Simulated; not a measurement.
# Te6As4, PBE: a self-consistent calculation at fixed positions

Program: an electronic-structure code (development build), plane waves with its own PAW datasets. The cell is strained, with displaced atoms. It was generated, and needn't be a real material.

## Input

Lengths are in Å, energies in eV and positions fractional. Keys for the starting density, mixing and convergence are left out.

```yaml
crystal:
  lattice:
    - [-0.001343, 3.962579, 0.001337]
    - [7.090103, -1.983693, -0.000803]
    - [0.851064, -0.003572, -9.72569]
  atoms:
    - { symbol: Te, position: [0.376291, 0.73412, 0.980435] }
    - { symbol: Te, position: [0.65619, 0.261914, 0.021076] }
    - { symbol: Te, position: [0.713358, 0.563393, 0.632335] }
    - { symbol: Te, position: [0.164346, 0.454157, 0.350418] }
    - { symbol: As, position: [0.588941, 0.214228, 0.559857] }
    - { symbol: As, position: [0.409307, 0.780166, 0.447012] }
    - { symbol: Te, position: [0.060283, 0.126915, 0.706172] }
    - { symbol: Te, position: [0.999332, 0.910031, 0.280199] }
    - { symbol: As, position: [0.175581, 0.446505, 0.849307] }
    - { symbol: As, position: [0.75786, 0.576937, 0.158252] }
kpoints:
  mp_grid: { grid: [5, 3, 2], shift: [0.5, 0.5, 0.5] }
magnetization:
  spin_polarized: false
scf:
  occupations: { method: fermi_dirac }
  lower_state_search: "off"
hamiltonian:
  pseudopotentials: { kind: paw }
  xc: pbe
basis:
  ecutwfc: 420
```

## Result

- Free energy: -61301.9663 eV per cell, -6130.1966 eV per atom (its zero depends on the PAW datasets)
- Energy extrapolated to zero smearing: -61301.9421 eV per cell
- Valence electrons: 156
- k-points at the start of the run: 15
- Spin: not polarised

Electrons near each atom are the smooth valence density's integral over a sphere (radii in Å: Te 1.40, As 1.40). The spheres may overlap, only waves up to 11 Å⁻¹ are summed, and the values aren't ionic charges.

| Atom | Electrons |
|---|---|
| Te 1 | 14.16 |
| Te 2 | 14.08 |
| Te 3 | 14.12 |
| Te 4 | 14.13 |
| As 5 | 14.13 |
| As 6 | 14.00 |
| Te 7 | 14.26 |
| Te 8 | 14.13 |
| As 9 | 14.03 |
| As 10 | 14.01 |

Long-wave Fourier components of the smooth valence density, as its integral over the cell times exp(-iG·r), in electrons:

| h k l | d, Å | Re | Im |
|---|---|---|---|
| 0 0 1 | 9.726 | -6.71 | -1.27 |
| 0 1 0 | 7.062 | -26.7 | 0.85 |
| 0 1 1 | 5.967 | 14.0 | -0.47 |
| 0 1 -1 | 5.492 | -32.8 | 1.44 |
| 0 0 2 | 4.863 | 6.94 | -3.08 |
| 0 1 2 | 4.179 | -13.5 | -0.38 |
| 0 1 -2 | 3.851 | 8.76 | 3.52 |
| 1 -1 0 | 3.816 | -4.84 | 3.31 |
| 1 0 0 | 3.815 | -2.92 | -0.28 |
| 1 -1 -1 | 3.582 | 2.77 | -0.16 |
| 1 0 1 | 3.579 | 4.89 | -2.87 |
| 0 2 0 | 3.531 | -5.59 | -6.23 |
| 1 0 -1 | 3.524 | -3.08 | 5.32 |
| 1 -1 1 | 3.523 | -14.6 | 4.14 |

This state isn't known to be the ground state.
